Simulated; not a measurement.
# S2, a composed functional: a self-consistent calculation at fixed positions

Program: an electronic-structure code (development build), plane waves with its own PAW datasets. The system is an isolated atom, molecule or cluster in a periodic box.

## Input

Lengths are in Å, energies in eV and positions fractional. Keys for the starting density, mixing and convergence are left out.

```yaml
crystal:
  lattice:
    - [11.957234, 0.0, 0.0]
    - [0.0, 11.957234, 0.0]
    - [0.0, 0.0, 11.957234]
  atoms:
    - { symbol: S, position: [0.5, 0.5, 0.420805785], spin: 1.0 }
    - { symbol: S, position: [0.5, 0.5, 0.579194215], spin: 1.0 }
kpoints:
  mp_grid: { grid: [1, 1, 1], shift: [0.0, 0.0, 0.0] }
magnetization:
  spin_polarized: true
scf:
  occupations: { method: fermi_dirac }
hamiltonian:
  pseudopotentials: { kind: paw }
  xc: { exchange: pbe, correlation: none }
basis:
  ecutwfc: 420
```

## Result

- Free energy: -1769.8178 eV per cell, -884.9089 eV per atom (its zero depends on the PAW datasets)
- Energy extrapolated to zero smearing: -1769.8171 eV per cell
- Valence electrons: 12
- k-points at the start of the run: 1
- Spin: collinear
- Total spin moment of the cell: about 2.0 μB

Electrons near each atom are the smooth valence density's integral over a sphere (radii in Å: S 1.32). The spheres may overlap, only waves up to 11 Å⁻¹ are summed, and the values aren't ionic charges. The spin moments are the program's own, from other spheres that don't overlap.

| Atom | Electrons | Spin moment, μB |
|---|---|---|
| S 1 | 5.32 | 0.40 |
| S 2 | 5.32 | 0.40 |

Long-wave Fourier components of the smooth valence density, as its integral over the cell times exp(-iG·r), in electrons:

| h k l | d, Å | Re | Im |
|---|---|---|---|
| 0 0 1 | 11.957 | -9.98 | 0.00 |
| 0 1 0 | 11.957 | -11.3 | 0.00 |
| 1 0 0 | 11.957 | -11.3 | 0.00 |
| 0 1 1 | 8.455 | 9.42 | 0.00 |
| 0 1 -1 | 8.455 | 9.42 | 0.00 |
| 1 0 1 | 8.455 | 9.42 | 0.00 |
| 1 0 -1 | 8.455 | 9.42 | 0.00 |
| 1 1 0 | 8.455 | 10.7 | 0.00 |
| 1 -1 0 | 8.455 | 10.7 | 0.00 |
| 1 1 1 | 6.904 | -8.90 | 0.00 |
| 1 1 -1 | 6.904 | -8.90 | 0.00 |
| 1 -1 1 | 6.904 | -8.90 | 0.00 |
| 1 -1 -1 | 6.904 | -8.90 | 0.00 |
| 0 0 2 | 5.979 | 5.25 | 0.00 |

This state isn't known to be the ground state.
